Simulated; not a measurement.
# Sn3Nb, PBE with spin-orbit coupling: a self-consistent calculation at fixed positions

Program: an electronic-structure code (development build), plane waves with its own PAW datasets. The cell is a known structure type with other elements put in, then strained and with its atoms displaced. It was generated, and needn't be a real material.

## Input

Lengths are in Å, energies in eV and positions fractional. Keys for the starting density, mixing and convergence are left out.

```yaml
crystal:
  lattice:
    - [0.000862, 4.057051, -0.014673]
    - [4.147544, 0.000862, -0.039969]
    - [2.121343, 2.046262, -4.853184]
  atoms:
    - { symbol: Sn, position: [0.508326, 0.575907, 0.989379] }
    - { symbol: Nb, position: [0.932325, 0.960591, 0.980752], spin: 1, spin_axis: [0.3736, 0.36038, -0.85472] }
    - { symbol: Sn, position: [0.673853, 0.266061, 0.472727] }
    - { symbol: Sn, position: [0.257053, 0.793132, 0.498736] }
kpoints:
  mp_grid: { grid: [5, 5, 4], shift: [0.5, 0.5, 0.5] }
magnetization:
  noncollinear: true
  spin_orbit: true
scf:
  occupations: { method: fermi_dirac }
hamiltonian:
  pseudopotentials: { kind: paw_fr }
  xc: pbe
basis:
  ecutwfc: 420
```

## Result

- Free energy: -22628.3895 eV per cell, -5657.0974 eV per atom (its zero depends on the PAW datasets)
- Energy extrapolated to zero smearing: -22628.3375 eV per cell
- Valence electrons: 55
- k-points at the start of the run: 100
- Spin: spinor wavefunctions, with every site's spin moment under 0.01 μB

Electrons near each atom are the smooth valence density's integral over a sphere (radii in Å: Sn 1.40, Nb 1.40). The spheres may overlap, only waves up to 11 Å⁻¹ are summed, and the values aren't ionic charges.

| Atom | Electrons |
|---|---|
| Sn 1 | 12.71 |
| Nb 2 | 11.56 |
| Sn 3 | 12.54 |
| Sn 4 | 12.54 |

Long-wave Fourier components of the smooth valence density, as its integral over the cell times exp(-iG·r), in electrons:

| h k l | d, Å | Re | Im |
|---|---|---|---|
| 0 0 1 | 4.825 | -1.03 | -0.03 |
| 0 1 1 | 3.837 | -4.21 | 7.39 |
| 0 1 0 | 3.784 | 1.21 | 6.32 |
| 1 0 1 | 3.750 | 3.70 | 6.23 |
| 1 0 0 | 3.730 | -6.81 | 2.94 |
| 1 1 1 | 2.901 | -2.78 | -0.55 |
| 1 -1 0 | 2.900 | -0.71 | -1.74 |
| 0 1 2 | 2.566 | 1.70 | 5.04 |
| 1 0 2 | 2.529 | -7.92 | 0.64 |
| 0 1 -1 | 2.518 | -0.60 | 4.35 |
| 1 0 -1 | 2.512 | 0.73 | 2.78 |
| 1 1 2 | 2.507 | 21.2 | 4.17 |
| 1 -1 -1 | 2.495 | 24.7 | 6.84 |
| 1 -1 1 | 2.476 | 22.6 | 10.9 |

This state isn't known to be the ground state.
